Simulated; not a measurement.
# CsF3Hg, r2SCAN: a self-consistent calculation at fixed positions

Program: an electronic-structure code (development build), plane waves with its own PAW datasets. The cell is a crystal's, with a point defect. It was generated, and needn't be a real material.

## Input

Lengths are in Å, energies in eV and positions fractional. Keys for the starting density, mixing and convergence are left out.

```yaml
crystal:
  lattice:
    - [4.639782, 0.007466, 0.035824]
    - [0.007466, 4.523647, -0.042485]
    - [0.035824, -0.042485, 4.507299]
  atoms:
    - { symbol: Cs, position: [0.001267, 0.971243, 0.924585] }
    - { symbol: F, position: [0.540443, 0.461201, 0.471855] }
    - { symbol: Hg, position: [0.014242, 0.437579, 0.453236] }
    - { symbol: F, position: [0.466882, 0.973291, 0.4908] }
    - { symbol: F, position: [0.541337, 0.4887, 0.032648] }
kpoints:
  mp_grid: { grid: [4, 4, 4], shift: [0.0, 0.0, 0.5] }
magnetization:
  spin_polarized: false
scf:
  occupations: { method: fermi_dirac, width: 0.09 }
  lower_state_search: "off"
hamiltonian:
  pseudopotentials: { kind: paw }
  xc: r2scan
basis:
  ecutwfc: 500
```

## Result

- Free energy: -21939.2649 eV per cell, -4387.8530 eV per atom (its zero depends on the PAW datasets)
- Energy extrapolated to zero smearing: -21939.2076 eV per cell
- Valence electrons: 50
- k-points at the start of the run: 32
- Spin: not polarised

Electrons near each atom are the smooth valence density's integral over a sphere (radii in Å: Cs 1.40, F 0.96, Hg 1.40). The spheres may overlap, only waves up to 11 Å⁻¹ are summed, and the values aren't ionic charges.

| Atom | Electrons |
|---|---|
| Cs 1 | 6.70 |
| F 2 | 6.56 |
| Hg 3 | 18.39 |
| F 4 | 6.60 |
| F 5 | 6.58 |

Long-wave Fourier components of the smooth valence density, as the integral over the cell of the density times exp(-iG·r), in electrons:

| h k l | d, Å | Re | Im |
|---|---|---|---|
| 1 0 0 | 4.639 | 2.52 | 0.44 |
| 0 1 0 | 4.523 | -15.6 | -6.00 |
| 0 0 1 | 4.506 | -16.8 | -4.92 |
| 1 0 1 | 3.258 | -3.89 | 2.51 |
| 1 1 0 | 3.244 | -3.38 | -6.66 |
| 1 -1 0 | 3.233 | -3.78 | 0.71 |
| 0 1 -1 | 3.223 | 10.7 | -1.45 |
| 1 0 -1 | 3.207 | -4.16 | 2.22 |
| 0 1 1 | 3.163 | 6.59 | 11.9 |
| 1 -1 1 | 2.658 | 17.9 | -1.95 |
| 1 1 -1 | 2.636 | 18.2 | 2.05 |
| 1 1 1 | 2.630 | 15.3 | 6.96 |
| 1 -1 -1 | 2.597 | 15.6 | -6.62 |
| 2 0 0 | 2.320 | 23.1 | -4.39 |

This state isn't known to be the ground state.
